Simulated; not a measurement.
# PtCoF6, PBE +U: a self-consistent calculation at fixed positions

Program: an electronic-structure code (development build), plane waves with its own PAW datasets. The cell is strained, with displaced atoms. It was generated, and needn't be a real material.

## Input

Lengths are in Å, energies in eV and positions fractional. Keys for the starting density, mixing and convergence are left out.

```yaml
crystal:
  lattice:
    - [4.82641, -0.010045, 0.039675]
    - [-2.421904, 4.114277, -0.073587]
    - [0.042327, -2.796641, 4.560424]
  atoms:
    - { symbol: Pt, position: [0.963419, 0.983983, 0.992443] }
    - { symbol: Co, position: [0.508352, 0.981444, 0.489245] }
    - { symbol: F, position: [0.216072, 0.842873, 0.758936] }
    - { symbol: F, position: [0.898696, 0.099517, 0.696425] }
    - { symbol: F, position: [0.689704, 0.560395, 0.787885] }
    - { symbol: F, position: [0.754615, 0.055921, 0.222859] }
    - { symbol: F, position: [0.11152, 0.881543, 0.200475] }
    - { symbol: F, position: [0.34651, 0.467927, 0.217845] }
kpoints:
  mp_grid: { grid: [5, 5, 4], shift: [0.5, 0.0, 0.5] }
magnetization:
  spin_polarized: true
scf:
  occupations: { method: fermi_dirac }
hamiltonian:
  pseudopotentials: { kind: paw }
  xc: pbe
  hubbard:
    projectors: all-electron-ortho-atomic
    sites: [{ species: Co, l: d, u_eff: 6.33 }]
basis:
  ecutwfc: 420
```

## Result

- Free energy: -22483.4253 eV per cell, -2810.4282 eV per atom (its zero depends on the PAW datasets)
- Energy extrapolated to zero smearing: -22483.4253 eV per cell
- Valence electrons: 77
- k-points at the start of the run: 50
- Spin: collinear
- Total spin moment of the cell: about 3.0 μB

Electrons near each atom are the smooth valence density's integral over a sphere (radii in Å: Pt 1.40, Co 1.39, F 0.96). The spheres may overlap, only waves up to 11 Å⁻¹ are summed, and the values aren't ionic charges. The spin moments are the program's own, from other spheres that don't overlap.

| Atom | Electrons | Spin moment, μB |
|---|---|---|
| Pt 1 | 21.20 | 0.02 |
| Co 2 | 16.83 | 2.52 |
| F 3 | 6.82 | 0.02 |
| F 4 | 6.79 | 0.04 |
| F 5 | 7.40 | 0.01 |
| F 6 | 7.19 | 0.02 |
| F 7 | 6.96 | 0.01 |
| F 8 | 6.90 | 0.04 |

Eigenvalues of the Hubbard occupation matrices (spin up; spin down):

- Co 2 3d: 0.99 0.99 1.00 1.00 1.00; 0.04 0.08 0.09 1.00 1.00

Long-wave Fourier components of the smooth valence density, as the integral over the cell of the density times exp(-iG·r), in electrons:

| h k l | d, Å | Re | Im |
|---|---|---|---|
| 0 0 1 | 4.523 | 3.49 | -0.29 |
| 1 0 0 | 3.973 | 4.09 | 4.06 |
| 0 1 -1 | 3.960 | 0.66 | 4.08 |
| 1 -1 0 | 3.955 | 4.17 | 5.02 |
| 1 -1 1 | 3.595 | 33.1 | -3.91 |
| 1 0 -1 | 3.541 | 29.1 | -3.25 |
| 0 1 0 | 3.475 | 31.4 | 7.07 |
| 0 1 -2 | 2.649 | 18.5 | 2.31 |
| 1 0 1 | 2.629 | 14.8 | 3.67 |
| 1 -1 -1 | 2.597 | 15.1 | -3.27 |
| 2 -1 0 | 2.413 | 8.68 | 1.81 |
| 1 -2 1 | 2.386 | 6.61 | -4.50 |
| 1 1 -1 | 2.378 | 4.77 | 1.90 |
| 1 -1 2 | 2.303 | -1.10 | 0.76 |

This state isn't known to be the ground state.
